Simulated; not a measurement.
# Hf4O8, PBE: a self-consistent calculation at fixed positions

Program: an electronic-structure code (development build), plane waves with its own PAW datasets. The cell is strained, with displaced atoms. It was generated, and needn't be a real material.

## Input

Lengths are in Å, energies in eV and positions fractional. Keys for the starting density, mixing and convergence are left out.

```yaml
crystal:
  lattice:
    - [5.327307, -0.095258, -0.021767]
    - [-0.095907, 5.204624, 0.078134]
    - [-0.881741, 0.094881, 5.399743]
  atoms:
    - { symbol: Hf, position: [0.270801, 0.069548, 0.206264] }
    - { symbol: Hf, position: [0.725121, 0.556556, 0.280222] }
    - { symbol: Hf, position: [0.71669, 0.943072, 0.792023] }
    - { symbol: Hf, position: [0.274284, 0.447894, 0.701611] }
    - { symbol: O, position: [0.066152, 0.344403, 0.335431] }
    - { symbol: O, position: [0.946988, 0.828163, 0.141987] }
    - { symbol: O, position: [0.931985, 0.679751, 0.656265] }
    - { symbol: O, position: [0.06606, 0.164556, 0.85086] }
    - { symbol: O, position: [0.466928, 0.737085, 0.490263] }
    - { symbol: O, position: [0.542228, 0.248689, 0.039682] }
    - { symbol: O, position: [0.519219, 0.239952, 0.507013] }
    - { symbol: O, position: [0.46354, 0.753714, 0.979766] }
kpoints:
  mp_grid: { grid: [4, 4, 4], shift: [0.5, 0.0, 0.5] }
magnetization:
  spin_polarized: false
scf:
  occupations: { method: methfessel_paxton, width: 0.0125 }
  lower_state_search: "off"
hamiltonian:
  pseudopotentials: { kind: paw }
  xc: pbe
basis:
  ecutwfc: 420
```

## Result

- Free energy: -67445.6175 eV per cell, -5620.4681 eV per atom (its zero depends on the PAW datasets)
- Energy extrapolated to zero smearing: -67445.6175 eV per cell
- Valence electrons: 152
- k-points at the start of the run: 32
- Spin: not polarised

Electrons near each atom are the smooth valence density's integral over a sphere (radii in Å: Hf 1.40, O 0.95). The spheres may overlap, only waves up to 11 Å⁻¹ are summed, and the values aren't ionic charges.

| Atom | Electrons |
|---|---|
| Hf 1 | 24.31 |
| Hf 2 | 24.12 |
| Hf 3 | 24.19 |
| Hf 4 | 24.06 |
| O 5 | 5.77 |
| O 6 | 5.81 |
| O 7 | 5.73 |
| O 8 | 5.80 |
| O 9 | 5.75 |
| O 10 | 5.77 |
| O 11 | 5.77 |
| O 12 | 5.77 |

Long-wave Fourier components of the smooth valence density, as its integral over the cell times exp(-iG·r), in electrons:

| h k l | d, Å | Re | Im |
|---|---|---|---|
| 0 0 1 | 5.394 | 1.62 | -1.33 |
| 1 0 0 | 5.252 | -15.4 | -0.96 |
| 0 1 0 | 5.200 | -0.85 | -0.46 |
| 1 0 -1 | 4.117 | 0.85 | 3.06 |
| 0 1 1 | 3.800 | 21.0 | 1.98 |
| 1 -1 0 | 3.754 | 30.1 | 0.46 |
| 0 1 -1 | 3.690 | 28.1 | -1.78 |
| 1 1 0 | 3.639 | -30.6 | 0.78 |
| 1 0 1 | 3.487 | 0.97 | 1.33 |
| 1 -1 -1 | 3.304 | 65.5 | 0.28 |
| 1 1 -1 | 3.157 | 60.8 | -3.27 |
| 1 -1 1 | 2.898 | -56.8 | -3.80 |
| 1 1 1 | 2.894 | -54.3 | -2.05 |
| 0 0 2 | 2.697 | -45.5 | -4.65 |

This state isn't known to be the ground state.
